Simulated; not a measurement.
# SC2H4, PBE: a self-consistent calculation at fixed positions

Program: an electronic-structure code (development build), plane waves with its own PAW datasets. The system is an isolated atom, molecule or cluster in a periodic box.

## Input

Lengths are in Å, energies in eV and positions fractional. Keys for the starting density, mixing and convergence are left out.

```yaml
crystal:
  lattice:
    - [13.474813, 0.0, 0.0]
    - [0.0, 14.568501, 0.0]
    - [0.0, 0.0, 12.591273]
  atoms:
    - { symbol: S, position: [0.488823628, 0.366489353, 0.475991034] }
    - { symbol: C, position: [0.532505433, 0.493158746, 0.448231771] }
    - { symbol: C, position: [0.474718064, 0.560826728, 0.457227488] }
    - { symbol: H, position: [0.454320456, 0.396041807, 0.575960257] }
    - { symbol: H, position: [0.603764415, 0.501952976, 0.424039743] }
    - { symbol: H, position: [0.396235585, 0.544196969, 0.491926578] }
    - { symbol: H, position: [0.491269673, 0.633510647, 0.439433616] }
kpoints:
  mp_grid: { grid: [1, 1, 1], shift: [0.0, 0.0, 0.0] }
magnetization:
  spin_polarized: true
scf:
  occupations: { method: fermi_dirac }
hamiltonian:
  pseudopotentials: { kind: paw }
  xc: pbe
total_charge: -1
basis:
  ecutwfc: 420
```

## Result

- Free energy: -1467.5650 eV per cell, -209.6521 eV per atom (its zero depends on the PAW datasets)
- Energy extrapolated to zero smearing: -1467.4686 eV per cell
- Valence electrons: 19
- k-points at the start of the run: 1
- Spin: collinear, with every site's spin moment under 0.01 μB

Electrons near each atom are the smooth valence density's integral over a sphere (radii in Å: S 1.32, C 1.06, H 0.66). The spheres may overlap, only waves up to 11 Å⁻¹ are summed, and the values aren't ionic charges.

| Atom | Electrons |
|---|---|
| S 1 | 5.42 |
| C 2 | 4.58 |
| C 3 | 4.64 |
| H 4 | 0.70 |
| H 5 | 0.97 |
| H 6 | 0.78 |
| H 7 | 0.84 |

Long-wave Fourier components of the smooth valence density, as its integral over the cell times exp(-iG·r), in electrons:

| h k l | d, Å | Re | Im |
|---|---|---|---|
| 0 1 0 | 14.569 | -14.8 | -2.66 |
| 1 0 0 | 13.475 | -17.0 | -0.57 |
| 0 0 1 | 12.591 | -16.8 | -3.54 |
| 1 1 0 | 9.892 | 13.9 | 2.93 |
| 1 -1 0 | 9.892 | 13.9 | -2.31 |
| 0 1 1 | 9.526 | 13.9 | 5.63 |
| 0 1 -1 | 9.526 | 13.5 | -0.53 |
| 1 0 1 | 9.200 | 16.0 | 3.92 |
| 1 0 -1 | 9.200 | 15.4 | -2.75 |
| 1 1 1 | 7.779 | -13.3 | -5.75 |
| 1 1 -1 | 7.779 | -12.3 | 0.20 |
| 1 -1 1 | 7.779 | -12.9 | -0.68 |
| 1 -1 -1 | 7.779 | -12.6 | 4.89 |
| 0 2 0 | 7.284 | 7.52 | 2.52 |

This state isn't known to be the ground state.
